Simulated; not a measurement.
# Nb7O24K8, r2SCAN: a self-consistent calculation at fixed positions

Program: an electronic-structure code (development build), plane waves with its own PAW datasets. The cell is a crystal's, with a point defect. It was generated, and needn't be a real material.

## Input

Lengths are in Å, energies in eV and positions fractional. Keys for the starting density, mixing and convergence are left out.

```yaml
crystal:
  lattice:
    - [8.06541003, 0.0, 0.0]
    - [0.0, 8.06541003, 0.0]
    - [0.0, 0.0, 8.06541003]
  atoms:
    - { symbol: Nb, position: [0.0, 0.0, 0.5] }
    - { symbol: Nb, position: [0.0, 0.5, 0.0] }
    - { symbol: Nb, position: [0.0, 0.5, 0.5] }
    - { symbol: Nb, position: [0.5, 0.0, 0.0] }
    - { symbol: Nb, position: [0.5, 0.0, 0.5] }
    - { symbol: Nb, position: [0.5, 0.5, 0.0] }
    - { symbol: Nb, position: [0.5, 0.5, 0.5] }
    - { symbol: O, position: [0.252505905, 0.0, 0.0], spin: 0.5 }
    - { symbol: O, position: [0.25, 0.0, 0.5] }
    - { symbol: O, position: [0.25, 0.5, 0.0] }
    - { symbol: O, position: [0.25, 0.5, 0.5] }
    - { symbol: O, position: [0.747494095, 0.0, 0.0], spin: 0.5 }
    - { symbol: O, position: [0.75, 0.0, 0.5] }
    - { symbol: O, position: [0.75, 0.5, 0.0] }
    - { symbol: O, position: [0.75, 0.5, 0.5] }
    - { symbol: O, position: [0.0, 0.252505905, 0.0], spin: 0.5 }
    - { symbol: O, position: [0.0, 0.25, 0.5] }
    - { symbol: O, position: [0.0, 0.747494095, 0.0], spin: 0.5 }
    - { symbol: O, position: [0.0, 0.75, 0.5] }
    - { symbol: O, position: [0.5, 0.25, 0.0] }
    - { symbol: O, position: [0.5, 0.25, 0.5] }
    - { symbol: O, position: [0.5, 0.75, 0.0] }
    - { symbol: O, position: [0.5, 0.75, 0.5] }
    - { symbol: O, position: [0.0, 0.0, 0.252505905], spin: 0.5 }
    - { symbol: O, position: [0.0, 0.0, 0.747494095], spin: 0.5 }
    - { symbol: O, position: [0.0, 0.5, 0.25] }
    - { symbol: O, position: [0.0, 0.5, 0.75] }
    - { symbol: O, position: [0.5, 0.0, 0.25] }
    - { symbol: O, position: [0.5, 0.0, 0.75] }
    - { symbol: O, position: [0.5, 0.5, 0.25] }
    - { symbol: O, position: [0.5, 0.5, 0.75] }
    - { symbol: K, position: [0.25, 0.25, 0.25] }
    - { symbol: K, position: [0.25, 0.25, 0.75] }
    - { symbol: K, position: [0.25, 0.75, 0.25] }
    - { symbol: K, position: [0.25, 0.75, 0.75] }
    - { symbol: K, position: [0.75, 0.25, 0.25] }
    - { symbol: K, position: [0.75, 0.25, 0.75] }
    - { symbol: K, position: [0.75, 0.75, 0.25] }
    - { symbol: K, position: [0.75, 0.75, 0.75] }
kpoints:
  mp_grid: { grid: [3, 3, 3], shift: [0.5, 0.5, 0.5] }
magnetization:
  spin_polarized: true
scf:
  occupations: { method: fermi_dirac, width: 0.0451 }
hamiltonian:
  pseudopotentials: { kind: paw }
  xc: r2scan
basis:
  ecutwfc: 500
total_charge: -2
```

## Result

- Free energy: -57945.8384 eV per cell, -1485.7907 eV per atom (its zero depends on the PAW datasets)
- Energy extrapolated to zero smearing: -57945.8183 eV per cell
- Valence electrons: 309
- k-points at the start of the run: 4
- Spin: collinear

Electrons near each atom are the smooth valence density's integral over a sphere (radii in Å: Nb 1.40, O 0.95, K 1.40). The spheres may overlap, only waves up to 11 Å⁻¹ are summed, and the values aren't ionic charges. The spin moments are the program's own, from other spheres that don't overlap.

| Atom | Electrons | Spin moment, μB |
|---|---|---|
| Nb 1 | 11.86 | -0.04 |
| Nb 2 | 11.86 | -0.04 |
| Nb 3 | 11.78 | -0.01 |
| Nb 4 | 11.86 | -0.04 |
| Nb 5 | 11.78 | -0.01 |
| Nb 6 | 11.78 | -0.01 |
| Nb 7 | 11.77 | 0.00 |
| O 8 | 5.52 | 0.48 |
| O 9 | 5.78 | 0.01 |
| O 10 | 5.78 | 0.01 |
| O 11 | 5.78 | 0.00 |
| O 12 | 5.52 | 0.48 |
| O 13 | 5.78 | 0.01 |
| O 14 | 5.78 | 0.01 |
| O 15 | 5.78 | 0.00 |
| O 16 | 5.52 | 0.48 |
| O 17 | 5.78 | 0.01 |
| O 18 | 5.52 | 0.48 |
| O 19 | 5.78 | 0.01 |
| O 20 | 5.78 | 0.01 |
| O 21 | 5.78 | 0.00 |
| O 22 | 5.78 | 0.01 |
| O 23 | 5.78 | 0.00 |
| O 24 | 5.52 | 0.48 |
| O 25 | 5.52 | 0.48 |
| O 26 | 5.78 | 0.01 |
| O 27 | 5.78 | 0.01 |
| O 28 | 5.78 | 0.01 |
| O 29 | 5.78 | 0.01 |
| O 30 | 5.78 | 0.00 |
| O 31 | 5.78 | 0.00 |
| K 32 | 7.93 | 0.00 |
| K 33 | 7.93 | 0.00 |
| K 34 | 7.93 | 0.00 |
| K 35 | 7.93 | 0.00 |
| K 36 | 7.93 | 0.00 |
| K 37 | 7.93 | 0.00 |
| K 38 | 7.93 | 0.00 |
| K 39 | 7.93 | 0.00 |

Long-wave Fourier components of the smooth valence density, as its integral over the cell times exp(-iG·r), in electrons:

| h k l | d, Å | Re | Im |
|---|---|---|---|
| 0 0 1 | 8.065 | -11.5 | 0.00 |
| 0 1 0 | 8.065 | -11.5 | 0.00 |
| 1 0 0 | 8.065 | -11.5 | 0.00 |
| 0 1 1 | 5.703 | -10.6 | 0.00 |
| 0 1 -1 | 5.703 | -10.6 | 0.00 |
| 1 0 1 | 5.703 | -10.6 | 0.00 |
| 1 0 -1 | 5.703 | -10.6 | 0.00 |
| 1 1 0 | 5.703 | -10.6 | 0.00 |
| 1 -1 0 | 5.703 | -10.6 | 0.00 |
| 1 1 1 | 4.657 | -9.84 | 0.00 |
| 1 1 -1 | 4.657 | -9.84 | 0.00 |
| 1 -1 1 | 4.657 | -9.84 | 0.00 |
| 1 -1 -1 | 4.657 | -9.84 | 0.00 |
| 0 0 2 | 4.033 | 50.6 | 0.00 |

This state isn't known to be the ground state.
